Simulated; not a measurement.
# Th2Ag4, r2SCAN: a self-consistent calculation at fixed positions

Program: an electronic-structure code (development build), plane waves with its own PAW datasets. The cell is strained, with displaced atoms. It was generated, and needn't be a real material.

## Input

Lengths are in Å, energies in eV and positions fractional. Keys for the starting density, mixing and convergence are left out.

```yaml
crystal:
  lattice:
    - [2.376269, 4.272295, 0.07272]
    - [-2.500474, 4.344005, 0.074623]
    - [-0.00264, 0.117974, 6.896818]
  atoms:
    - { symbol: Th, position: [0.987057, 0.989584, 0.979466] }
    - { symbol: Th, position: [0.958003, 0.045594, 0.461697] }
    - { symbol: Ag, position: [0.37051, 0.326631, 0.270818] }
    - { symbol: Ag, position: [0.355903, 0.31566, 0.753034] }
    - { symbol: Ag, position: [0.609989, 0.675572, 0.238749] }
    - { symbol: Ag, position: [0.702247, 0.688786, 0.731024] }
kpoints:
  mp_grid: { grid: [4, 4, 3], shift: [0.0, 0.0, 0.0] }
magnetization:
  spin_polarized: false
scf:
  occupations: { method: fermi_dirac }
  lower_state_search: "off"
hamiltonian:
  pseudopotentials: { kind: paw }
  xc: r2scan
basis:
  ecutwfc: 500
```

## Result

- Free energy: -56904.8345 eV per cell, -9484.1391 eV per atom (its zero depends on the PAW datasets)
- Energy extrapolated to zero smearing: -56904.7502 eV per cell
- Valence electrons: 100
- k-points at the start of the run: 26
- Spin: not polarised

Electrons near each atom are the smooth valence density's integral over a sphere (radii in Å: Th 1.40, Ag 1.40). The spheres may overlap, only waves up to 11 Å⁻¹ are summed, and the values aren't ionic charges.

| Atom | Electrons |
|---|---|
| Th 1 | 8.46 |
| Th 2 | 8.51 |
| Ag 3 | 18.24 |
| Ag 4 | 18.16 |
| Ag 5 | 18.21 |
| Ag 6 | 18.15 |

Long-wave Fourier components of the smooth valence density, as the integral over the cell of the density times exp(-iG·r), in electrons:

| h k l | d, Å | Re | Im |
|---|---|---|---|
| 0 0 1 | 6.894 | -2.60 | -0.98 |
| 1 1 0 | 4.305 | -14.6 | 4.21 |
| 0 1 0 | 4.296 | -13.2 | -1.18 |
| 1 0 0 | 4.190 | -23.7 | 3.44 |
| 1 1 1 | 3.709 | -2.69 | -11.3 |
| 0 1 1 | 3.674 | 0.93 | 3.91 |
| 0 1 -1 | 3.619 | 1.52 | 1.12 |
| 1 0 1 | 3.607 | -2.16 | 6.36 |
| 1 1 -1 | 3.597 | 5.84 | 9.95 |
| 1 0 -1 | 3.555 | 4.29 | -7.77 |
| 0 0 2 | 3.447 | -45.7 | 2.35 |
| 1 1 2 | 2.737 | 19.4 | 1.31 |
| 0 1 2 | 2.711 | 32.0 | 1.55 |
| 1 0 2 | 2.684 | 37.8 | 1.74 |

This state isn't known to be the ground state.
